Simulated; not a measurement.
# I6Cs2Os, revPBE0: a self-consistent calculation at fixed positions

Program: an electronic-structure code (development build), plane waves with its own PAW datasets. The cell is a known structure type with other elements put in, at an estimated volume. It was generated, and needn't be a real material.

## Input

Lengths are in Å, energies in eV and positions fractional. Keys for the starting density, mixing and convergence are left out.

```yaml
crystal:
  lattice:
    - [0.0, 5.703885, 5.703885]
    - [5.703885, 0.0, 5.703885]
    - [5.703885, 5.703885, 0.0]
  atoms:
    - { symbol: I, position: [0.7647, 0.2353, 0.2353] }
    - { symbol: I, position: [0.2353, 0.7647, 0.2353] }
    - { symbol: I, position: [0.2353, 0.7647, 0.7647] }
    - { symbol: I, position: [0.7647, 0.2353, 0.7647] }
    - { symbol: I, position: [0.2353, 0.2353, 0.7647] }
    - { symbol: I, position: [0.7647, 0.7647, 0.2353] }
    - { symbol: Cs, position: [0.25, 0.25, 0.25] }
    - { symbol: Cs, position: [0.75, 0.75, 0.75] }
    - { symbol: Os, position: [0.0, 0.0, 0.0] }
kpoints:
  mp_grid: { grid: [2, 2, 2], shift: [0, 0, 0] }
magnetization:
  spin_polarized: false
scf:
  occupations: { method: fermi_dirac, width: 0.1447 }
hamiltonian:
  pseudopotentials: { kind: paw }
  xc: revpbe0
basis:
  ecutwfc: 420
```

## Result

The hybrid ran on the mesh above. Its free energy and density were then corrected to a 3×3×3 mesh, by adding the change that a revPBE run showed between the two meshes.

- Free energy: -67884.7828 eV per cell, -7542.7536 eV per atom (its zero depends on the PAW datasets)
- Valence electrons: 136
- k-points at the start of the run: 3
- Spin: not polarised

Electrons near each atom are the smooth valence density's integral over a sphere (radii in Å: I 1.40, Cs 1.40, Os 1.40). The spheres may overlap, only waves up to 11 Å⁻¹ are summed, and the values aren't ionic charges.

| Atom | Electrons |
|---|---|
| I 1 | 15.13 |
| I 2 | 15.13 |
| I 3 | 15.13 |
| I 4 | 15.13 |
| I 5 | 15.13 |
| I 6 | 15.13 |
| Cs 7 | 6.70 |
| Cs 8 | 6.70 |
| Os 9 | 14.66 |

Long-wave Fourier components of the smooth valence density, as its integral over the cell times exp(-iG·r), in electrons:

| h k l | d, Å | Re | Im |
|---|---|---|---|
| 0 0 1 | 6.586 | 22.3 | 0.00 |
| 0 1 0 | 6.586 | 22.3 | 0.00 |
| 1 0 0 | 6.586 | 22.3 | 0.00 |
| 1 1 1 | 6.586 | 22.3 | 0.00 |
| 0 1 1 | 5.704 | 30.1 | 0.00 |
| 1 0 1 | 5.704 | 30.1 | 0.00 |
| 1 1 0 | 5.704 | 30.1 | 0.00 |
| 0 1 -1 | 4.033 | -3.48 | 0.00 |
| 1 0 -1 | 4.033 | -3.48 | 0.00 |
| 1 1 2 | 4.033 | -3.48 | 0.00 |
| 1 2 1 | 4.033 | -3.48 | 0.00 |
| 1 -1 0 | 4.033 | -3.48 | 0.00 |
| 2 1 1 | 4.033 | -3.48 | 0.00 |
| 0 1 2 | 3.440 | 8.21 | 0.00 |

This state isn't known to be the ground state.
